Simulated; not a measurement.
# La3Ag3TaGe2, a composed functional: a self-consistent calculation at fixed positions

Program: an electronic-structure code (development build), plane waves with its own PAW datasets. The cell is a crystal's, with a point defect. It was generated, and needn't be a real material.

## Input

Lengths are in Å, energies in eV and positions fractional. Keys for the starting density, mixing and convergence are left out.

```yaml
crystal:
  lattice:
    - [7.353744, -0.057639, 0.046428]
    - [-3.726789, 6.499773, -0.056503]
    - [0.027435, -0.022714, 4.223133]
  atoms:
    - { symbol: La, position: [0.425633, 0.016236, 0.990748] }
    - { symbol: La, position: [0.588528, 0.571195, 0.983468] }
    - { symbol: La, position: [0.999311, 0.420518, 0.007762] }
    - { symbol: Ag, position: [0.772693, 0.008852, 0.512496] }
    - { symbol: Ag, position: [0.253242, 0.25353, 0.52138] }
    - { symbol: Ag, position: [0.017178, 0.762025, 0.488206] }
    - { symbol: Ta, position: [0.673518, 0.330203, 0.479276] }
    - { symbol: Ge, position: [0.339476, 0.677099, 0.515269] }
    - { symbol: Ge, position: [0.991044, 7.2e-05, 0.014391] }
kpoints:
  mp_grid: { grid: [3, 3, 4], shift: [0.0, 0.0, 0.0] }
magnetization:
  spin_polarized: false
scf:
  occupations: { method: tetrahedron }
  lower_state_search: "off"
hamiltonian:
  pseudopotentials: { kind: paw }
  xc: { exchange: { pbe: 0.15, b88: 0.85 }, correlation: lyp }
basis:
  ecutwfc: 420
```

## Result

- Free energy: -60163.2805 eV per cell, -6684.8089 eV per atom (its zero depends on the PAW datasets)
- Valence electrons: 131
- k-points at the start of the run: 19
- Spin: not polarised

Electrons near each atom are the smooth valence density's integral over a sphere (radii in Å: La 1.40, Ag 1.40, Ta 1.40, Ge 1.40). The spheres may overlap, only waves up to 11 Å⁻¹ are summed, and the values aren't ionic charges.

| Atom | Electrons |
|---|---|
| La 1 | 8.40 |
| La 2 | 8.38 |
| La 3 | 8.41 |
| Ag 4 | 18.20 |
| Ag 5 | 18.16 |
| Ag 6 | 18.16 |
| Ta 7 | 11.42 |
| Ge 8 | 13.06 |
| Ge 9 | 13.01 |

Long-wave Fourier components of the smooth valence density, as its integral over the cell times exp(-iG·r), in electrons:

| h k l | d, Å | Re | Im |
|---|---|---|---|
| 0 1 0 | 6.470 | 13.1 | -0.57 |
| 1 -1 0 | 6.436 | 11.8 | 0.84 |
| 1 0 0 | 6.351 | 13.7 | -1.57 |
| 0 0 1 | 4.223 | -35.6 | 1.73 |
| 1 -2 0 | 3.746 | 9.08 | 19.3 |
| 1 1 0 | 3.696 | 13.9 | 19.0 |
| 2 -1 0 | 3.676 | 7.12 | -14.5 |
| 1 -1 1 | 3.557 | -1.56 | -1.19 |
| 0 1 -1 | 3.553 | -0.60 | -2.84 |
| 1 0 1 | 3.526 | 2.73 | 1.72 |
| 0 1 1 | 3.519 | 1.11 | -2.64 |
| 1 0 -1 | 3.507 | -1.98 | 7.57 |
| 1 -1 -1 | 3.505 | 5.40 | -4.41 |
| 0 2 0 | 3.235 | -3.49 | -1.57 |

This state isn't known to be the ground state.
